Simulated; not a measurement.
# Br3PbCs, r2SCAN: a self-consistent calculation at fixed positions

Program: an electronic-structure code (development build), plane waves with its own PAW datasets. The cell is strained, with displaced atoms. It was generated, and needn't be a real material.

## Input

Lengths are in Å, energies in eV and positions fractional. Keys for the starting density, mixing and convergence are left out.

```yaml
crystal:
  lattice:
    - [5.888387, 0.055504, -0.010286]
    - [0.055504, 5.901216, 0.072298]
    - [-0.010286, 0.072298, 5.90973]
  atoms:
    - { symbol: Br, position: [0.954812, 0.501171, 0.471826] }
    - { symbol: Br, position: [0.546204, 0.054222, 0.4774] }
    - { symbol: Br, position: [0.496947, 0.492451, 0.007914] }
    - { symbol: Pb, position: [0.472703, 0.512275, 0.488197] }
    - { symbol: Cs, position: [0.026952, 0.024165, 0.014001] }
kpoints:
  mp_grid: { grid: [3, 3, 3], shift: [0.0, 0.0, 0.5] }
magnetization:
  spin_polarized: false
scf:
  occupations: { method: fermi_dirac, width: 0.0575 }
  lower_state_search: "off"
hamiltonian:
  pseudopotentials: { kind: paw }
  xc: r2scan
basis:
  ecutwfc: 500
```

## Result

- Free energy: -25992.5711 eV per cell, -5198.5142 eV per atom (its zero depends on the PAW datasets)
- Energy extrapolated to zero smearing: -25992.5711 eV per cell
- Valence electrons: 44
- k-points at the start of the run: 14
- Spin: not polarised

Electrons near each atom are the smooth valence density's integral over a sphere (radii in Å: Br 1.40, Pb 1.40, Cs 1.40). The spheres may overlap, only waves up to 11 Å⁻¹ are summed, and the values aren't ionic charges.

| Atom | Electrons |
|---|---|
| Br 1 | 6.11 |
| Br 2 | 6.11 |
| Br 3 | 6.11 |
| Pb 4 | 11.87 |
| Cs 5 | 6.66 |

Long-wave Fourier components of the smooth valence density, as its integral over the cell times exp(-iG·r), in electrons:

| h k l | d, Å | Re | Im |
|---|---|---|---|
| 0 0 1 | 5.908 | -10.5 | -3.50 |
| 0 1 0 | 5.899 | -11.0 | -2.22 |
| 1 0 0 | 5.888 | -10.6 | 0.09 |
| 0 1 1 | 4.227 | 9.91 | 0.45 |
| 1 1 0 | 4.207 | 10.8 | 1.12 |
| 1 0 -1 | 4.178 | 9.51 | -2.12 |
| 1 0 1 | 4.162 | 9.90 | -1.42 |
| 1 -1 0 | 4.128 | 9.75 | 0.67 |
| 0 1 -1 | 4.124 | 10.2 | -0.94 |
| 1 1 1 | 3.451 | 5.26 | -2.99 |
| 1 -1 -1 | 3.416 | 6.23 | -1.05 |
| 1 1 -1 | 3.403 | 4.89 | -2.74 |
| 1 -1 1 | 3.353 | 5.79 | -1.05 |
| 0 0 2 | 2.954 | 18.3 | 2.00 |

This state isn't known to be the ground state.
